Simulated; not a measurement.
# Te4Au2I2, PBE: a self-consistent calculation at fixed positions

Program: an electronic-structure code (development build), plane waves with its own PAW datasets. The cell is a slab in vacuum. It was generated, and needn't be a real material.

## Input

Lengths are in Å, energies in eV and positions fractional. Keys for the starting density, mixing and convergence are left out.

```yaml
crystal:
  lattice:
    - [12.528605, 0.0, 0.0]
    - [-0.098784, -4.105872, 0.0]
    - [0.0, 0.0, 22.4156406]
  atoms:
    - { symbol: Te, position: [0.069971, 0.504855, 0.59957] }
    - { symbol: Te, position: [0.383672, 0.448395, 0.58240421] }
    - { symbol: Te, position: [0.902585, 0.446062, 0.52260947] }
    - { symbol: Te, position: [0.560898, 0.418251, 0.50848426] }
    - { symbol: Au, position: [0.994534, 0.972075, 0.44764508] }
    - { symbol: Au, position: [0.494538, 0.000558, 0.44058248] }
    - { symbol: I, position: [0.239613, 0.01709, 0.48780379] }
    - { symbol: I, position: [0.764131, 0.017483, 0.40043001] }
kpoints:
  mp_grid: { grid: [2, 5, 1], shift: [0.5, 0.5, 0.0] }
magnetization:
  spin_polarized: false
scf:
  occupations: { method: fermi_dirac }
hamiltonian:
  pseudopotentials: { kind: paw }
  xc: pbe
basis:
  ecutwfc: 420
efield:
  axis: 3
  dipole_correction: true
```

## Result

- Free energy: -69240.8467 eV per cell, -8655.1058 eV per atom (its zero depends on the PAW datasets)
- Energy extrapolated to zero smearing: -69240.7193 eV per cell
- Valence electrons: 136
- k-points at the start of the run: 5
- Spin: not polarised

Electrons near each atom are the smooth valence density's integral over a sphere (radii in Å: Te 1.40, Au 1.40, I 1.40). The spheres may overlap, only waves up to 11 Å⁻¹ are summed, and the values aren't ionic charges.

| Atom | Electrons |
|---|---|
| Te 1 | 13.94 |
| Te 2 | 13.91 |
| Te 3 | 13.93 |
| Te 4 | 14.08 |
| Au 5 | 17.61 |
| Au 6 | 17.78 |
| I 7 | 14.95 |
| I 8 | 14.99 |

Long-wave Fourier components of the smooth valence density, as its integral over the cell times exp(-iG·r), in electrons:

| h k l | d, Å | Re | Im |
|---|---|---|---|
| 0 0 1 | 22.416 | -124 | -3.94 |
| 1 0 0 | 12.525 | 3.39 | -2.21 |
| 0 0 2 | 11.208 | 91.4 | 8.03 |
| 1 0 1 | 10.934 | 13.4 | 6.08 |
| 1 0 -1 | 10.934 | -17.6 | -0.51 |
| 1 0 2 | 8.352 | -24.9 | -8.92 |
| 1 0 -2 | 8.352 | 23.0 | 0.78 |
| 0 0 3 | 7.472 | -50.8 | -12.0 |
| 1 0 3 | 6.417 | 25.5 | 9.00 |
| 1 0 -3 | 6.417 | -17.7 | 1.12 |
| 2 0 0 | 6.263 | 29.2 | 9.53 |
| 2 0 1 | 6.032 | -27.5 | -3.52 |
| 2 0 -1 | 6.032 | -28.0 | -14.3 |
| 0 0 4 | 5.604 | 14.8 | 15.3 |

This state isn't known to be the ground state.
